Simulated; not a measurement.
# PrNi2Ge2, PBE: a self-consistent calculation at fixed positions

Program: an electronic-structure code (development build), plane waves with its own PAW datasets. The cell is a known structure type with other elements put in, then strained and with its atoms displaced. It was generated, and needn't be a real material.

## Input

Lengths are in Å, energies in eV and positions fractional. Keys for the starting density, mixing and convergence are left out.

```yaml
crystal:
  lattice:
    - [0.006109, 4.162357, 0.005919]
    - [4.173176, 0.006109, -0.002355]
    - [2.092356, 2.077412, -4.818293]
  atoms:
    - { symbol: Pr, position: [0.984233, 0.990317, 0.027643] }
    - { symbol: Ni, position: [0.76654, 0.241313, 0.523438] }
    - { symbol: Ni, position: [0.208034, 0.778315, 0.527176] }
    - { symbol: Ge, position: [0.448075, 0.374495, 0.254437] }
    - { symbol: Ge, position: [0.668277, 0.667829, 0.71192] }
kpoints:
  mp_grid: { grid: [5, 5, 4], shift: [0.5, 0.5, 0.5] }
magnetization:
  spin_polarized: false
scf:
  occupations: { method: fermi_dirac }
  lower_state_search: "off"
hamiltonian:
  pseudopotentials: { kind: paw }
  xc: pbe
basis:
  ecutwfc: 420
```

## Result

- Free energy: -27205.9995 eV per cell, -5441.1999 eV per atom (its zero depends on the PAW datasets)
- Energy extrapolated to zero smearing: -27205.7744 eV per cell
- Valence electrons: 77
- k-points at the start of the run: 50
- Spin: not polarised

Electrons near each atom are the smooth valence density's integral over a sphere (radii in Å: Pr 1.40, Ni 1.38, Ge 1.40). The spheres may overlap, only waves up to 11 Å⁻¹ are summed, and the values aren't ionic charges.

| Atom | Electrons |
|---|---|
| Pr 1 | 10.40 |
| Ni 2 | 17.99 |
| Ni 3 | 18.03 |
| Ge 4 | 13.26 |
| Ge 5 | 13.63 |

Long-wave Fourier components of the smooth valence density, as its integral over the cell times exp(-iG·r), in electrons:

| h k l | d, Å | Re | Im |
|---|---|---|---|
| 0 0 1 | 4.820 | -25.9 | 3.17 |
| 0 1 1 | 3.831 | -11.8 | 0.43 |
| 0 1 0 | 3.828 | -2.15 | 2.00 |
| 1 0 0 | 3.825 | -2.79 | 7.23 |
| 1 0 1 | 3.817 | -8.90 | 2.86 |
| 1 1 1 | 2.951 | -3.77 | -3.62 |
| 1 -1 0 | 2.943 | -2.08 | -7.78 |
| 0 1 2 | 2.547 | 21.1 | -1.41 |
| 1 0 -1 | 2.547 | 10.8 | -5.84 |
| 0 1 -1 | 2.545 | 16.3 | -2.86 |
| 1 0 2 | 2.540 | 23.7 | -4.42 |
| 1 1 0 | 2.518 | 28.1 | 1.51 |
| 1 1 2 | 2.516 | 23.9 | -6.93 |
| 1 -1 -1 | 2.515 | 28.0 | 7.32 |

This state isn't known to be the ground state.
